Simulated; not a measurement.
# BaSm2PdO5, a composed functional: a self-consistent calculation at fixed positions

Program: an electronic-structure code (development build), plane waves with its own PAW datasets. The cell is a known structure type with other elements put in, at an estimated volume. It was generated, and needn't be a real material.

## Input

Lengths are in Å, energies in eV and positions fractional. Keys for the starting density, mixing and convergence are left out.

```yaml
crystal:
  lattice:
    - [0.0, 5.948248, 0.0]
    - [3.853655, 0.0, 0.0]
    - [1.926827, 2.974124, -5.852063]
  atoms:
    - { symbol: Ba, position: [0.0, 0.0, 0.0] }
    - { symbol: Sm, position: [0.7025, 0.2025, 0.595] }
    - { symbol: Sm, position: [0.2975, 0.7975, 0.405] }
    - { symbol: Pd, position: [0.5, 0.5, 0.0] }
    - { symbol: O, position: [0.115, 0.354, 0.292] }
    - { symbol: O, position: [0.593, 0.354, 0.292] }
    - { symbol: O, position: [0.885, 0.646, 0.708] }
    - { symbol: O, position: [0.407, 0.646, 0.708] }
    - { symbol: O, position: [0.5, 0.0, 0.0] }
kpoints:
  mp_grid: { grid: [4, 5, 3], shift: [0.0, 0.5, 0.5] }
magnetization:
  spin_polarized: false
scf:
  occupations: { method: fermi_dirac, width: 0.1302 }
  lower_state_search: "off"
hamiltonian:
  pseudopotentials: { kind: paw }
  xc: { exchange: { rpbe: 0.68, slater: 0.32 }, correlation: pbe }
basis:
  ecutwfc: 420
```

## Result

- Free energy: -31945.3566 eV per cell, -3549.4841 eV per atom (its zero depends on the PAW datasets)
- Energy extrapolated to zero smearing: -31944.2823 eV per cell
- Valence electrons: 90
- k-points at the start of the run: 31
- Spin: not polarised

Electrons near each atom are the smooth valence density's integral over a sphere (radii in Å: Ba 1.40, Sm 1.40, Pd 1.40, O 0.95). The spheres may overlap, only waves up to 11 Å⁻¹ are summed, and the values aren't ionic charges.

| Atom | Electrons |
|---|---|
| Ba 1 | 7.35 |
| Sm 2 | 13.78 |
| Sm 3 | 13.78 |
| Pd 4 | 17.81 |
| O 5 | 5.59 |
| O 6 | 5.59 |
| O 7 | 5.59 |
| O 8 | 5.59 |
| O 9 | 5.79 |

Long-wave Fourier components of the smooth valence density, as its integral over the cell times exp(-iG·r), in electrons:

| h k l | d, Å | Re | Im |
|---|---|---|---|
| 0 0 1 | 5.852 | 0.98 | 0.00 |
| 1 0 0 | 5.303 | -22.6 | 0.00 |
| 1 0 1 | 5.303 | -22.6 | 0.00 |
| 0 1 0 | 3.660 | -9.76 | 0.00 |
| 0 1 1 | 3.660 | -9.76 | 0.00 |
| 1 0 -1 | 3.262 | 2.82 | 0.00 |
| 1 0 2 | 3.262 | 2.82 | 0.00 |
| 1 1 1 | 3.234 | -5.99 | 0.00 |
| 1 -1 0 | 3.234 | -5.99 | 0.00 |
| 2 0 1 | 2.974 | 18.6 | 0.00 |
| 0 0 2 | 2.926 | 9.96 | 0.00 |
| 1 1 0 | 2.831 | 23.1 | 0.00 |
| 1 -1 1 | 2.831 | 23.1 | 0.00 |
| 1 -1 -1 | 2.831 | 23.1 | 0.00 |

This state isn't known to be the ground state.
